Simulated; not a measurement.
# Cu6S6, a composed functional: a self-consistent calculation at fixed positions

Program: an electronic-structure code (development build), plane waves with its own PAW datasets. The cell is a known structure type with other elements put in, at an estimated volume. It was generated, and needn't be a real material.

## Input

Lengths are in Å, energies in eV and positions fractional. Keys for the starting density, mixing and convergence are left out.

```yaml
crystal:
  lattice:
    - [3.576617, 0.0, 0.0]
    - [-1.788309, 3.097442, 0.0]
    - [0.0, 0.0, 11.087416]
  atoms:
    - { symbol: Cu, position: [0.3333, 0.6667, 0.97] }
    - { symbol: Cu, position: [0.6666, 0.3333, 0.47] }
    - { symbol: Cu, position: [0.3333, 0.6667, 0.53] }
    - { symbol: Cu, position: [0.6667, 0.3334, 0.03] }
    - { symbol: S, position: [0.3333, 0.6667, 0.25] }
    - { symbol: S, position: [0.6666, 0.3333, 0.75] }
    - { symbol: S, position: [0.0, 0.0, 0.113] }
    - { symbol: S, position: [0.0, 0.0, 0.613] }
    - { symbol: S, position: [0.0, 0.0, 0.387] }
    - { symbol: S, position: [0.0, 0.0, 0.887] }
    - { symbol: Cu, position: [0.3333, 0.6667, 0.75] }
    - { symbol: Cu, position: [0.6666, 0.3333, 0.25] }
kpoints:
  mp_grid: { grid: [6, 6, 2], shift: [0.0, 0.0, 0.5] }
magnetization:
  spin_polarized: false
scf:
  occupations: { method: gaussian, width: 0.2441 }
  lower_state_search: "off"
hamiltonian:
  pseudopotentials: { kind: paw }
  xc: { exchange: r2scan, correlation: pbe }
basis:
  ecutwfc: 500
```

## Result

- Free energy: -45205.0859 eV per cell, -3767.0905 eV per atom (its zero depends on the PAW datasets)
- Energy extrapolated to zero smearing: -45205.0022 eV per cell
- Valence electrons: 150
- k-points at the start of the run: 36
- Spin: not polarised

Electrons near each atom are the smooth valence density's integral over a sphere (radii in Å: Cu 1.40, S 1.32). The spheres may overlap, only waves up to 11 Å⁻¹ are summed, and the values aren't ionic charges.

| Atom | Electrons |
|---|---|
| Cu 1 | 19.78 |
| Cu 2 | 19.78 |
| Cu 3 | 19.78 |
| Cu 4 | 19.78 |
| S 5 | 6.24 |
| S 6 | 6.24 |
| S 7 | 5.81 |
| S 8 | 5.81 |
| S 9 | 5.81 |
| S 10 | 5.81 |
| Cu 11 | 19.98 |
| Cu 12 | 19.98 |

Long-wave Fourier components of the smooth valence density, as its integral over the cell times exp(-iG·r), in electrons:

| h k l | d, Å | Re | Im |
|---|---|---|---|
| 0 0 2 | 5.544 | 23.3 | 0.00 |
| 0 1 0 | 3.097 | -36.2 | 0.00 |
| 1 -1 0 | 3.097 | -36.2 | -0.01 |
| 1 0 0 | 3.097 | -36.2 | -0.01 |
| 0 1 1 | 2.983 | -30.1 | 0.01 |
| 0 1 -1 | 2.983 | 30.1 | 0.00 |
| 1 -1 1 | 2.983 | -30.1 | -0.01 |
| 1 -1 -1 | 2.983 | 30.1 | 0.01 |
| 1 0 1 | 2.983 | 30.1 | 0.01 |
| 1 0 -1 | 2.983 | -30.1 | 0.00 |
| 0 0 4 | 2.772 | 64.9 | 0.00 |
| 0 1 2 | 2.704 | -8.43 | 0.01 |
| 0 1 -2 | 2.704 | -8.43 | 0.00 |
| 1 -1 2 | 2.704 | -8.43 | 0.00 |

This state isn't known to be the ground state.
